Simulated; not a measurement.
# Cu4Si2Mg2S8, r2SCAN: a self-consistent calculation at fixed positions

Program: an electronic-structure code (development build), plane waves with its own PAW datasets. The cell is strained, with displaced atoms. It was generated, and needn't be a real material.

## Input

Lengths are in Å, energies in eV and positions fractional. Keys for the starting density, mixing and convergence are left out.

```yaml
crystal:
  lattice:
    - [7.662526, 0.036053, -0.115634]
    - [0.030738, 6.638476, 0.063561]
    - [-0.094473, 0.060909, 6.266742]
  atoms:
    - { symbol: Cu, position: [0.25174, 0.177072, 0.483698] }
    - { symbol: Cu, position: [0.259549, 0.832488, 0.9803] }
    - { symbol: Cu, position: [0.739777, 0.181777, 0.501525] }
    - { symbol: Cu, position: [0.75215, 0.817424, 0.001935] }
    - { symbol: Si, position: [0.003698, 0.331561, 0.977516] }
    - { symbol: Si, position: [0.524295, 0.672309, 0.505431] }
    - { symbol: Mg, position: [0.007535, 0.683511, 0.52671] }
    - { symbol: Mg, position: [0.490258, 0.342319, 0.023705] }
    - { symbol: S, position: [0.223015, 0.134821, 0.097362] }
    - { symbol: S, position: [0.295278, 0.819809, 0.633844] }
    - { symbol: S, position: [0.774042, 0.125295, 0.116957] }
    - { symbol: S, position: [0.706052, 0.837372, 0.621233] }
    - { symbol: S, position: [0.00257, 0.310966, 0.662386] }
    - { symbol: S, position: [0.484905, 0.704581, 0.175335] }
    - { symbol: S, position: [0.972875, 0.608962, 0.121845] }
    - { symbol: S, position: [0.483036, 0.328866, 0.654879] }
kpoints:
  mp_grid: { grid: [3, 3, 3], shift: [0.0, 0.0, 0.0] }
magnetization:
  spin_polarized: false
scf:
  occupations: { method: gaussian, width: 0.1022 }
  lower_state_search: "off"
hamiltonian:
  pseudopotentials: { kind: paw }
  xc: r2scan
basis:
  ecutwfc: 500
```

## Result

- Free energy: -38912.9851 eV per cell, -2432.0616 eV per atom (its zero depends on the PAW datasets)
- Energy extrapolated to zero smearing: -38912.9851 eV per cell
- Valence electrons: 152
- k-points at the start of the run: 14
- Spin: not polarised

Electrons near each atom are the smooth valence density's integral over a sphere (radii in Å: Cu 1.40, Si 1.40, Mg 1.40, S 1.32). The spheres may overlap, only waves up to 11 Å⁻¹ are summed, and the values aren't ionic charges.

| Atom | Electrons |
|---|---|
| Cu 1 | 18.46 |
| Cu 2 | 18.82 |
| Cu 3 | 18.42 |
| Cu 4 | 18.71 |
| Si 5 | 4.00 |
| Si 6 | 4.14 |
| Mg 7 | 8.82 |
| Mg 8 | 8.98 |
| S 9 | 5.54 |
| S 10 | 5.56 |
| S 11 | 5.43 |
| S 12 | 5.70 |
| S 13 | 5.63 |
| S 14 | 5.58 |
| S 15 | 5.52 |
| S 16 | 5.41 |

Long-wave Fourier components of the smooth valence density, as the integral over the cell of the density times exp(-iG·r), in electrons:

| h k l | d, Å | Re | Im |
|---|---|---|---|
| 1 0 0 | 7.660 | -3.49 | -0.82 |
| 0 1 0 | 6.637 | 22.2 | 0.58 |
| 0 0 1 | 6.264 | 1.30 | 2.41 |
| 1 1 0 | 5.040 | -3.27 | 4.84 |
| 1 -1 0 | 4.992 | -0.29 | -7.19 |
| 1 0 -1 | 4.923 | -8.86 | -1.35 |
| 1 0 1 | 4.778 | -5.58 | 0.83 |
| 0 1 1 | 4.601 | -1.87 | 39.5 |
| 0 1 -1 | 4.512 | 2.70 | 40.1 |
| 1 -1 -1 | 3.971 | 6.60 | 4.78 |
| 1 1 -1 | 3.937 | 3.91 | -5.22 |
| 1 1 1 | 3.917 | 3.19 | -0.88 |
| 1 -1 1 | 3.840 | 7.65 | -4.43 |
| 2 0 0 | 3.830 | -44.1 | 2.77 |

This state isn't known to be the ground state.
